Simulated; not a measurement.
# Pd3S8P2, r2SCAN: a self-consistent calculation at fixed positions

Program: an electronic-structure code (development build), plane waves with its own PAW datasets. The cell is strained, with displaced atoms. It was generated, and needn't be a real material.

## Input

Lengths are in Å, energies in eV and positions fractional. Keys for the starting density, mixing and convergence are left out.

```yaml
crystal:
  lattice:
    - [6.524397, -0.129294, 0.127103]
    - [-3.374171, 6.018528, -0.049796]
    - [0.134597, 0.016821, 7.252048]
  atoms:
    - { symbol: Pd, position: [0.496649, 0.002316, 0.999607] }
    - { symbol: Pd, position: [0.007341, 0.508659, 0.001278] }
    - { symbol: Pd, position: [0.504773, 0.497671, 0.001719] }
    - { symbol: S, position: [0.186151, 0.834163, 0.169042] }
    - { symbol: S, position: [0.174607, 0.342168, 0.183092] }
    - { symbol: S, position: [0.651024, 0.815585, 0.188147] }
    - { symbol: S, position: [0.828576, 0.174755, 0.825165] }
    - { symbol: S, position: [0.344763, 0.168918, 0.824262] }
    - { symbol: S, position: [0.818459, 0.657051, 0.817161] }
    - { symbol: P, position: [0.334781, 0.660479, 0.290756] }
    - { symbol: P, position: [0.668311, 0.334731, 0.707855] }
    - { symbol: S, position: [0.340017, 0.658864, 0.589586] }
    - { symbol: S, position: [0.667828, 0.332372, 0.424764] }
kpoints:
  mp_grid: { grid: [3, 3, 3], shift: [0.5, 0.0, 0.0] }
magnetization:
  spin_polarized: false
scf:
  occupations: { method: fermi_dirac, width: 0.0243 }
  lower_state_search: "off"
hamiltonian:
  pseudopotentials: { kind: paw }
  xc: r2scan
basis:
  ecutwfc: 500
```

## Result

- Free energy: -29724.2893 eV per cell, -2286.4838 eV per atom (its zero depends on the PAW datasets)
- Energy extrapolated to zero smearing: -29724.2893 eV per cell
- Valence electrons: 112
- k-points at the start of the run: 14
- Spin: not polarised

Electrons near each atom are the smooth valence density's integral over a sphere (radii in Å: Pd 1.40, S 1.32, P 1.39). The spheres may overlap, only waves up to 11 Å⁻¹ are summed, and the values aren't ionic charges.

| Atom | Electrons |
|---|---|
| Pd 1 | 17.85 |
| Pd 2 | 17.52 |
| Pd 3 | 17.79 |
| S 4 | 5.77 |
| S 5 | 5.62 |
| S 6 | 5.70 |
| S 7 | 5.63 |
| S 8 | 5.68 |
| S 9 | 5.63 |
| P 10 | 5.66 |
| P 11 | 5.67 |
| S 12 | 5.22 |
| S 13 | 5.33 |

Long-wave Fourier components of the smooth valence density, as its integral over the cell times exp(-iG·r), in electrons:

| h k l | d, Å | Re | Im |
|---|---|---|---|
| 0 0 1 | 7.248 | 51.5 | 0.07 |
| 0 1 0 | 5.950 | -21.3 | 0.28 |
| 1 -1 0 | 5.812 | -20.1 | -1.03 |
| 1 0 0 | 5.625 | -21.5 | -0.60 |
| 0 1 1 | 4.612 | -0.34 | 0.79 |
| 1 -1 1 | 4.605 | -0.99 | -1.97 |
| 0 1 -1 | 4.586 | -16.9 | 0.32 |
| 1 0 1 | 4.523 | -17.5 | -1.11 |
| 1 -1 -1 | 4.467 | -17.8 | -1.37 |
| 1 0 -1 | 4.369 | -0.65 | -1.37 |
| 0 0 2 | 3.624 | 26.8 | -0.61 |
| 1 -2 0 | 3.449 | -8.59 | -0.46 |
| 1 1 0 | 3.332 | -8.35 | 0.05 |
| 2 -1 0 | 3.259 | -8.38 | 2.25 |

This state isn't known to be the ground state.
